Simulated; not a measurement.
# Yb2S6La2, PBE: a self-consistent calculation at fixed positions

Program: an electronic-structure code (development build), plane waves with its own PAW datasets. The cell matches entry 1532896 of the Crystallography Open Database, at 0.998 times its volume per atom.

## Input

Lengths are in Å, energies in eV and positions fractional. Keys for the starting density, mixing and convergence are left out.

```yaml
crystal:
  lattice:
    - [1.96046615, 6.31138398, 0.0]
    - [1.96046615, -6.31138398, 0.0]
    - [0.0, 0.0, -9.50704674]
  atoms:
    - { symbol: Yb, position: [0.0, 0.0, 0.0], spin: 1.0 }
    - { symbol: Yb, position: [0.0, 0.0, 0.5], spin: 1.0 }
    - { symbol: S, position: [0.3585, 0.6415, 0.9389] }
    - { symbol: S, position: [0.6415, 0.3585, 0.4389] }
    - { symbol: S, position: [0.6415, 0.3585, 0.0611] }
    - { symbol: S, position: [0.3585, 0.6415, 0.5611] }
    - { symbol: S, position: [0.0835, 0.9165, 0.75] }
    - { symbol: S, position: [0.9165, 0.0835, 0.25] }
    - { symbol: La, position: [0.74651, 0.25349, 0.75] }
    - { symbol: La, position: [0.25349, 0.74651, 0.25] }
kpoints:
  mp_grid: { grid: [5, 5, 2], shift: [0.0, 0.0, 0.0] }
magnetization:
  spin_polarized: true
scf:
  occupations: { method: fermi_dirac, width: 0.0555 }
hamiltonian:
  pseudopotentials: { kind: paw }
  xc: pbe
basis:
  ecutwfc: 420
```

## Result

- Free energy: -45521.9600 eV per cell, -4552.1960 eV per atom (its zero depends on the PAW datasets)
- Energy extrapolated to zero smearing: -45521.8938 eV per cell
- Valence electrons: 106
- k-points at the start of the run: 18
- Spin: collinear
- Total spin moment of the cell: about 1.3 μB

Electrons near each atom are the smooth valence density's integral over a sphere (radii in Å: Yb 1.40, S 1.32, La 1.40). The spheres may overlap, only waves up to 11 Å⁻¹ are summed, and the values aren't ionic charges. The spin moments are the program's own, from other spheres that don't overlap.

| Atom | Electrons | Spin moment, μB |
|---|---|---|
| Yb 1 | 22.08 | 0.49 |
| Yb 2 | 22.08 | 0.49 |
| S 3 | 5.35 | 0.04 |
| S 4 | 5.35 | 0.04 |
| S 5 | 5.35 | 0.04 |
| S 6 | 5.35 | 0.04 |
| S 7 | 5.46 | 0.03 |
| S 8 | 5.46 | 0.03 |
| La 9 | 8.15 | 0.01 |
| La 10 | 8.15 | 0.01 |

Long-wave Fourier components of the smooth valence density, as its integral over the cell times exp(-iG·r), in electrons:

| h k l | d, Å | Re | Im |
|---|---|---|---|
| 1 -1 0 | 6.311 | 27.2 | 0.00 |
| 1 -1 1 | 5.258 | 1.97 | 0.00 |
| 1 -1 -1 | 5.258 | -1.97 | 0.00 |
| 0 0 2 | 4.753 | 30.0 | 0.00 |
| 1 -1 2 | 3.797 | 42.1 | 0.00 |
| 1 -1 -2 | 3.797 | 42.1 | 0.00 |
| 0 1 0 | 3.744 | 33.4 | 0.00 |
| 1 0 0 | 3.744 | 33.4 | 0.00 |
| 0 1 1 | 3.484 | 2.66 | 0.00 |
| 0 1 -1 | 3.484 | -2.66 | 0.00 |
| 1 0 1 | 3.484 | -2.66 | 0.00 |
| 1 0 -1 | 3.484 | 2.66 | 0.00 |
| 2 -2 0 | 3.156 | 28.8 | 0.00 |
| 2 -2 1 | 2.995 | 5.52 | 0.00 |

This state isn't known to be the ground state.
